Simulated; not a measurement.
# Co2SmB3, PBE: a self-consistent calculation at fixed positions

Program: an electronic-structure code (development build), plane waves with its own PAW datasets. The cell is a known structure type with other elements put in, then strained and with its atoms displaced. It was generated, and needn't be a real material.

## Input

Lengths are in Å, energies in eV and positions fractional. Keys for the starting density, mixing and convergence are left out.

```yaml
crystal:
  lattice:
    - [2.406065, 4.127424, 0.005851]
    - [-2.402939, 4.125619, 0.020045]
    - [-0.011012, 0.011599, 3.724397]
  atoms:
    - { symbol: Co, position: [0.335971, 0.333299, 0.936964] }
    - { symbol: Co, position: [0.628888, 0.682107, 0.952049] }
    - { symbol: Sm, position: [0.990956, 0.015663, 0.973144] }
    - { symbol: B, position: [0.504265, 0.499117, 0.518643] }
    - { symbol: B, position: [0.463406, 0.018123, 0.538595] }
    - { symbol: B, position: [0.989068, 0.442062, 0.512856] }
kpoints:
  mp_grid: { grid: [4, 4, 5], shift: [0.0, 0.5, 0.5] }
magnetization:
  spin_polarized: false
scf:
  occupations: { method: fermi_dirac }
  lower_state_search: "off"
hamiltonian:
  pseudopotentials: { kind: paw }
  xc: pbe
basis:
  ecutwfc: 420
```

## Result

- Free energy: -18959.1757 eV per cell, -3159.8626 eV per atom (its zero depends on the PAW datasets)
- Energy extrapolated to zero smearing: -18958.8205 eV per cell
- Valence electrons: 59
- k-points at the start of the run: 40
- Spin: not polarised

Electrons near each atom are the smooth valence density's integral over a sphere (radii in Å: Co 1.39, Sm 1.40, B 1.15). The spheres may overlap, only waves up to 11 Å⁻¹ are summed, and the values aren't ionic charges.

| Atom | Electrons |
|---|---|
| Co 1 | 17.11 |
| Co 2 | 17.05 |
| Sm 3 | 13.90 |
| B 4 | 2.60 |
| B 5 | 2.64 |
| B 6 | 2.52 |

Long-wave Fourier components of the smooth valence density, as its integral over the cell times exp(-iG·r), in electrons:

| h k l | d, Å | Re | Im |
|---|---|---|---|
| 1 0 0 | 4.156 | -8.05 | -1.55 |
| 0 1 0 | 4.154 | -3.83 | -1.45 |
| 1 1 0 | 4.127 | -2.94 | -2.38 |
| 0 0 1 | 3.724 | 31.2 | 12.1 |
| 0 1 1 | 2.784 | -0.39 | -1.82 |
| 1 0 -1 | 2.776 | -6.17 | 3.31 |
| 1 1 1 | 2.773 | -1.47 | -3.19 |
| 1 0 1 | 2.771 | -3.37 | -4.53 |
| 0 1 -1 | 2.762 | -2.39 | 3.09 |
| 1 1 -1 | 2.756 | -0.25 | 1.89 |
| 1 -1 0 | 2.405 | 27.2 | 4.42 |
| 2 1 0 | 2.389 | 26.9 | 3.68 |
| 1 2 0 | 2.387 | 27.3 | -0.06 |
| 2 0 0 | 2.078 | 1.68 | -0.27 |

This state isn't known to be the ground state.
